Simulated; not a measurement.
# Rh2Bi4, revPBE: a self-consistent calculation at fixed positions

Program: an electronic-structure code (development build), plane waves with its own PAW datasets. The cell is a known structure type with other elements put in, at an estimated volume. It was generated, and needn't be a real material.

## Input

Lengths are in Å, energies in eV and positions fractional. Keys for the starting density, mixing and convergence are left out.

```yaml
crystal:
  lattice:
    - [-3.3986932, 3.3986932, 2.89322098]
    - [3.3986932, -3.3986932, 2.89322098]
    - [3.3986932, 3.3986932, -2.89322098]
  atoms:
    - { symbol: Rh, position: [0.25, 0.25, 0.0] }
    - { symbol: Rh, position: [0.75, 0.75, 0.0] }
    - { symbol: Bi, position: [0.6636, 0.1636, 0.8272] }
    - { symbol: Bi, position: [0.1636, 0.3364, 0.5] }
    - { symbol: Bi, position: [0.3364, 0.8364, 0.1728] }
    - { symbol: Bi, position: [0.8364, 0.6636, 0.5] }
kpoints:
  mp_grid: { grid: [4, 4, 4], shift: [0.0, 0.0, 0.0] }
magnetization:
  spin_polarized: false
scf:
  occupations: { method: fermi_dirac }
  lower_state_search: "off"
hamiltonian:
  pseudopotentials: { kind: paw }
  xc: revpbe
basis:
  ecutwfc: 420
```

## Result

- Free energy: -62447.3013 eV per cell, -10407.8836 eV per atom (its zero depends on the PAW datasets)
- Energy extrapolated to zero smearing: -62447.2424 eV per cell
- Valence electrons: 94
- k-points at the start of the run: 13
- Spin: not polarised

Electrons near each atom are the smooth valence density's integral over a sphere (radii in Å: Rh 1.40, Bi 1.40). The spheres may overlap, only waves up to 11 Å⁻¹ are summed, and the values aren't ionic charges.

| Atom | Electrons |
|---|---|
| Rh 1 | 16.27 |
| Rh 2 | 16.27 |
| Bi 3 | 12.85 |
| Bi 4 | 12.85 |
| Bi 5 | 12.85 |
| Bi 6 | 12.85 |

Long-wave Fourier components of the smooth valence density, as its integral over the cell times exp(-iG·r), in electrons:

| h k l | d, Å | Re | Im |
|---|---|---|---|
| 0 0 1 | 4.806 | 16.1 | 0.00 |
| 1 -1 0 | 4.806 | 16.1 | 0.00 |
| 1 -1 1 | 3.399 | 7.08 | 0.00 |
| 1 -1 -1 | 3.399 | 7.08 | 0.00 |
| 1 1 -1 | 2.893 | 9.37 | 0.00 |
| 0 1 -2 | 2.691 | -21.0 | 0.00 |
| 1 0 1 | 2.691 | -21.0 | 0.00 |
| 0 1 1 | 2.691 | 21.0 | 0.00 |
| 1 0 -2 | 2.691 | 21.0 | 0.00 |
| 1 -2 0 | 2.691 | -21.0 | 0.00 |
| 1 -2 1 | 2.691 | 21.0 | 0.00 |
| 2 -1 0 | 2.691 | 21.0 | 0.00 |
| 2 -1 -1 | 2.691 | -21.0 | 0.00 |
| 1 1 0 | 2.479 | -24.5 | 0.00 |

This state isn't known to be the ground state.
